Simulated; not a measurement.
# Lu7Se2Au2, r2SCAN with spin-orbit coupling: a self-consistent calculation at fixed positions

Program: an electronic-structure code (development build), plane waves with its own PAW datasets. The cell is a known structure type with other elements put in, at an estimated volume. It was generated, and needn't be a real material.

## Input

Lengths are in Å, energies in eV and positions fractional. Keys for the starting density, mixing and convergence are left out.

```yaml
crystal:
  lattice:
    - [-1.920247, 7.509732, 4.671113]
    - [3.840494, 0.0, 0.0]
    - [1.920247, 7.509732, -4.671113]
  atoms:
    - { symbol: Lu, position: [0.0008, 0.0008, 0.9992] }
    - { symbol: Se, position: [0.2673, 0.7673, 0.7327] }
    - { symbol: Lu, position: [0.9094, 0.2657, 0.378] }
    - { symbol: Lu, position: [0.622, 0.2657, 0.0906] }
    - { symbol: Au, position: [0.696, 0.9325, 0.831] }
    - { symbol: Au, position: [0.169, 0.9325, 0.304] }
    - { symbol: Lu, position: [0.3102, 0.6267, 0.0568] }
    - { symbol: Lu, position: [0.9432, 0.6267, 0.6898] }
    - { symbol: Lu, position: [0.2868, 0.4172, 0.4524] }
    - { symbol: Lu, position: [0.5476, 0.4172, 0.7132] }
    - { symbol: Se, position: [0.6611, 0.6611, 0.3389] }
kpoints:
  mp_grid: { grid: [3, 5, 3], shift: [0.5, 0.0, 0.5] }
magnetization:
  noncollinear: true
  spin_orbit: true
scf:
  occupations: { method: fermi_dirac, width: 0.0372 }
hamiltonian:
  pseudopotentials: { kind: paw_fr }
  xc: r2scan
basis:
  ecutwfc: 500
```

## Result

- Free energy: -140269.9557 eV per cell, -12751.8142 eV per atom (its zero depends on the PAW datasets)
- Energy extrapolated to zero smearing: -140269.9369 eV per cell
- Valence electrons: 245
- k-points at the start of the run: 16
- Spin: spinor wavefunctions, with every site's spin moment under 0.01 μB

Electrons near each atom are the smooth valence density's integral over a sphere (radii in Å: Lu 1.40, Se 1.40, Au 1.40). The spheres may overlap, only waves up to 11 Å⁻¹ are summed, and the values aren't ionic charges.

| Atom | Electrons |
|---|---|
| Lu 1 | 22.72 |
| Se 2 | 15.11 |
| Lu 3 | 22.81 |
| Lu 4 | 22.81 |
| Au 5 | 18.16 |
| Au 6 | 18.16 |
| Lu 7 | 22.93 |
| Lu 8 | 22.93 |
| Lu 9 | 22.88 |
| Lu 10 | 22.88 |
| Se 11 | 15.13 |

Long-wave Fourier components of the smooth valence density, as its integral over the cell times exp(-iG·r), in electrons:

| h k l | d, Å | Re | Im |
|---|---|---|---|
| 0 0 1 | 7.933 | 5.02 | 1.67 |
| 1 0 0 | 7.933 | 5.02 | -1.67 |
| 1 0 1 | 7.510 | -26.7 | 0.00 |
| 1 0 -1 | 4.671 | 1.63 | 16.3 |
| 1 0 2 | 4.413 | 1.75 | -1.58 |
| 2 0 1 | 4.413 | 1.75 | 1.58 |
| 0 0 2 | 3.966 | -8.62 | 7.65 |
| 2 0 0 | 3.966 | -8.62 | -7.65 |
| 2 0 2 | 3.755 | -6.06 | 0.00 |
| 0 1 1 | 3.721 | 8.27 | 0.00 |
| 1 -1 0 | 3.721 | 8.27 | 0.00 |
| 0 1 0 | 3.552 | -24.5 | 3.80 |
| 1 -1 -1 | 3.552 | -24.5 | 3.80 |
| 0 1 2 | 3.211 | 10.2 | -3.22 |

This state isn't known to be the ground state.
